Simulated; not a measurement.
# FO, r2SCAN: a self-consistent calculation at fixed positions

Program: an electronic-structure code (development build), plane waves with its own PAW datasets. The system is an isolated atom, molecule or cluster in a periodic box.

## Input

Lengths are in Å, energies in eV and positions fractional. Keys for the starting density, mixing and convergence are left out.

```yaml
crystal:
  lattice:
    - [11.127663, 0.0, 0.0]
    - [0.0, 8.630645, 0.0]
    - [0.0, 0.0, 9.854082]
  atoms:
    - { symbol: F, position: [0.904846, 0.466609, 0.495608] }
    - { symbol: O, position: [0.947979, 0.498144, 0.376613] }
kpoints:
  mp_grid: { grid: [1, 1, 1], shift: [0.0, 0.0, 0.0] }
magnetization:
  spin_polarized: false
scf:
  occupations: { method: gaussian, width: 0.2213 }
  lower_state_search: "off"
hamiltonian:
  pseudopotentials: { kind: paw }
  xc: r2scan
basis:
  ecutwfc: 500
```

## Result

- Free energy: -1370.9933 eV per cell, -685.4967 eV per atom (its zero depends on the PAW datasets)
- Energy extrapolated to zero smearing: -1370.8939 eV per cell
- Valence electrons: 13
- k-points at the start of the run: 1
- Spin: not polarised

Electrons near each atom are the smooth valence density's integral over a sphere (radii in Å: F 0.96, O 0.95). The spheres may overlap, only waves up to 11 Å⁻¹ are summed, and the values aren't ionic charges.

| Atom | Electrons |
|---|---|
| F 1 | 6.84 |
| O 2 | 5.65 |

Long-wave Fourier components of the smooth valence density, as its integral over the cell times exp(-iG·r), in electrons:

| h k l | d, Å | Re | Im |
|---|---|---|---|
| 1 0 0 | 11.128 | 11.2 | 5.71 |
| 0 0 1 | 9.854 | -10.9 | -4.29 |
| 0 1 0 | 8.631 | -12.3 | -1.46 |
| 1 0 1 | 7.377 | -7.92 | -8.94 |
| 1 0 -1 | 7.377 | -10.7 | -1.09 |
| 1 1 0 | 6.820 | -9.83 | -6.60 |
| 1 -1 0 | 6.820 | -11.4 | -4.22 |
| 0 1 1 | 6.492 | 10.3 | 5.49 |
| 0 1 -1 | 6.492 | 10.4 | -2.69 |
| 1 1 1 | 5.608 | 6.67 | 9.59 |
| 1 1 -1 | 5.608 | 9.45 | 2.17 |
| 1 -1 1 | 5.608 | 8.34 | 7.39 |
| 1 -1 -1 | 5.608 | 10.8 | -0.17 |
| 2 0 0 | 5.564 | 6.64 | 9.22 |

This state isn't known to be the ground state.
